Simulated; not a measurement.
# Mn4Ga2O8, a composed functional: a self-consistent calculation at fixed positions

Program: an electronic-structure code (development build), plane waves with its own PAW datasets. The cell is a known structure type with other elements put in, at an estimated volume. It was generated, and needn't be a real material.

## Input

Lengths are in Å, energies in eV and positions fractional. Keys for the starting density, mixing and convergence are left out.

```yaml
crystal:
  lattice:
    - [0.0, 4.2533071, 4.2533071]
    - [4.2533071, 0.0, 4.2533071]
    - [4.2533071, 4.2533071, 0.0]
  atoms:
    - { symbol: Mn, position: [0.5, 0.5, 0.5] }
    - { symbol: Mn, position: [0.0, 0.5, 0.5] }
    - { symbol: Mn, position: [0.5, 0.5, 0.0] }
    - { symbol: Mn, position: [0.5, 0.0, 0.5] }
    - { symbol: Ga, position: [0.125, 0.125, 0.125] }
    - { symbol: Ga, position: [0.875, 0.875, 0.875] }
    - { symbol: O, position: [0.2409, 0.2409, 0.2409] }
    - { symbol: O, position: [0.2227, 0.7591, 0.7591] }
    - { symbol: O, position: [0.2409, 0.2409, 0.7773] }
    - { symbol: O, position: [0.7591, 0.2227, 0.7591] }
    - { symbol: O, position: [0.7773, 0.2409, 0.2409] }
    - { symbol: O, position: [0.7591, 0.7591, 0.7591] }
    - { symbol: O, position: [0.2409, 0.7773, 0.2409] }
    - { symbol: O, position: [0.7591, 0.7591, 0.2227] }
kpoints:
  mp_grid: { grid: [4, 4, 4], shift: [0.0, 0.0, 0.0] }
magnetization:
  spin_polarized: false
scf:
  occupations: { method: fermi_dirac }
  lower_state_search: "off"
hamiltonian:
  pseudopotentials: { kind: paw }
  xc:
    exchange: { pbe: { weight: 1.0, kappa: 0.676, mu: 0.1432 } }
    correlation: pbe
basis:
  ecutwfc: 420
```

## Result

- Free energy: -27455.4746 eV per cell, -1961.1053 eV per atom (its zero depends on the PAW datasets)
- Energy extrapolated to zero smearing: -27455.1569 eV per cell
- Valence electrons: 134
- k-points at the start of the run: 8
- Spin: not polarised

Electrons near each atom are the smooth valence density's integral over a sphere (radii in Å: Mn 1.40, Ga 1.40, O 0.95). The spheres may overlap, only waves up to 11 Å⁻¹ are summed, and the values aren't ionic charges.

| Atom | Electrons |
|---|---|
| Mn 1 | 14.21 |
| Mn 2 | 14.21 |
| Mn 3 | 14.21 |
| Mn 4 | 14.21 |
| Ga 5 | 14.88 |
| Ga 6 | 14.88 |
| O 7 | 5.68 |
| O 8 | 5.68 |
| O 9 | 5.68 |
| O 10 | 5.68 |
| O 11 | 5.68 |
| O 12 | 5.68 |
| O 13 | 5.68 |
| O 14 | 5.68 |

Long-wave Fourier components of the smooth valence density, as its integral over the cell times exp(-iG·r), in electrons:

| h k l | d, Å | Re | Im |
|---|---|---|---|
| 0 0 1 | 4.911 | -6.29 | 0.00 |
| 0 1 0 | 4.911 | -6.29 | 0.00 |
| 1 0 0 | 4.911 | -6.29 | 0.00 |
| 1 1 1 | 4.911 | 6.29 | 0.00 |
| 0 1 -1 | 3.007 | 18.4 | 0.00 |
| 1 0 -1 | 3.007 | 18.4 | 0.00 |
| 1 1 2 | 3.007 | -18.4 | 0.00 |
| 1 -1 0 | 3.007 | 18.4 | 0.00 |
| 1 2 1 | 3.007 | -18.4 | 0.00 |
| 2 1 1 | 3.007 | -18.4 | 0.00 |
| 0 1 2 | 2.565 | -31.2 | 0.00 |
| 0 2 1 | 2.565 | -31.2 | 0.00 |
| 1 0 2 | 2.565 | -31.2 | 0.00 |
| 1 1 -1 | 2.565 | 31.2 | 0.00 |

This state isn't known to be the ground state.
